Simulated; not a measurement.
# Hf2Si2Br8, PBE: a self-consistent calculation at fixed positions

Program: an electronic-structure code (development build), plane waves with its own PAW datasets. The cell is a slab in vacuum. It was generated, and needn't be a real material.

## Input

Lengths are in Å, energies in eV and positions fractional. Keys for the starting density, mixing and convergence are left out.

```yaml
crystal:
  lattice:
    - [7.329498, 0.0, 0.0]
    - [-3.050617, -6.671686, 0.0]
    - [0.0, 0.0, 16.22003]
  atoms:
    - { symbol: Hf, position: [0.889237, 0.293698, 0.161693] }
    - { symbol: Hf, position: [0.466781, 0.329712, 0.358981] }
    - { symbol: Si, position: [0.458566, 0.856032, 0.163144] }
    - { symbol: Si, position: [0.937398, 0.840388, 0.355061] }
    - { symbol: Br, position: [0.836039, 0.567889, 0.283912] }
    - { symbol: Br, position: [0.337678, 0.541584, 0.222563] }
    - { symbol: Br, position: [0.189824, 0.241936, 0.033765] }
    - { symbol: Br, position: [0.179675, 0.756585, 0.075095] }
    - { symbol: Br, position: [0.540706, 0.087318, 0.234645] }
    - { symbol: Br, position: [0.675588, 0.38688, 0.018258] }
    - { symbol: Br, position: [0.66932, 0.895014, 0.082808] }
    - { symbol: Br, position: [0.987482, 0.100646, 0.27563] }
kpoints:
  mp_grid: { grid: [3, 3, 1], shift: [0.0, 0.0, 0.0] }
magnetization:
  spin_polarized: false
scf:
  occupations: { method: fermi_dirac }
  lower_state_search: "off"
hamiltonian:
  pseudopotentials: { kind: paw }
  xc: pbe
basis:
  ecutwfc: 420
```

## Result

- Free energy: -54974.5705 eV per cell, -4581.2142 eV per atom (its zero depends on the PAW datasets)
- Energy extrapolated to zero smearing: -54974.4177 eV per cell
- Valence electrons: 116
- k-points at the start of the run: 5
- Spin: not polarised

Electrons near each atom are the smooth valence density's integral over a sphere (radii in Å: Hf 1.40, Si 1.40, Br 1.40). The spheres may overlap, only waves up to 11 Å⁻¹ are summed, and the values aren't ionic charges.

| Atom | Electrons |
|---|---|
| Hf 1 | 23.69 |
| Hf 2 | 23.62 |
| Si 3 | 4.66 |
| Si 4 | 3.43 |
| Br 5 | 6.28 |
| Br 6 | 6.14 |
| Br 7 | 5.96 |
| Br 8 | 6.06 |
| Br 9 | 6.51 |
| Br 10 | 5.96 |
| Br 11 | 6.35 |
| Br 12 | 6.29 |

Long-wave Fourier components of the smooth valence density, as its integral over the cell times exp(-iG·r), in electrons:

| h k l | d, Å | Re | Im |
|---|---|---|---|
| 0 0 1 | 16.220 | 21.7 | -82.8 |
| 0 0 2 | 8.110 | -22.4 | -10.6 |
| 0 1 0 | 6.672 | -14.8 | -41.1 |
| 1 0 0 | 6.666 | -5.60 | 11.9 |
| 0 1 1 | 6.170 | -27.0 | 9.61 |
| 0 1 -1 | 6.170 | 33.9 | -11.2 |
| 1 -1 0 | 6.170 | -3.99 | -3.42 |
| 1 0 1 | 6.165 | 27.8 | 10.1 |
| 1 0 -1 | 6.165 | 6.88 | 4.69 |
| 1 -1 1 | 5.767 | -21.5 | 24.9 |
| 1 -1 -1 | 5.767 | -23.0 | 14.1 |
| 0 0 3 | 5.407 | 9.21 | -10.8 |
| 0 1 2 | 5.152 | 6.41 | 2.98 |
| 0 1 -2 | 5.152 | -0.51 | 18.3 |

This state isn't known to be the ground state.
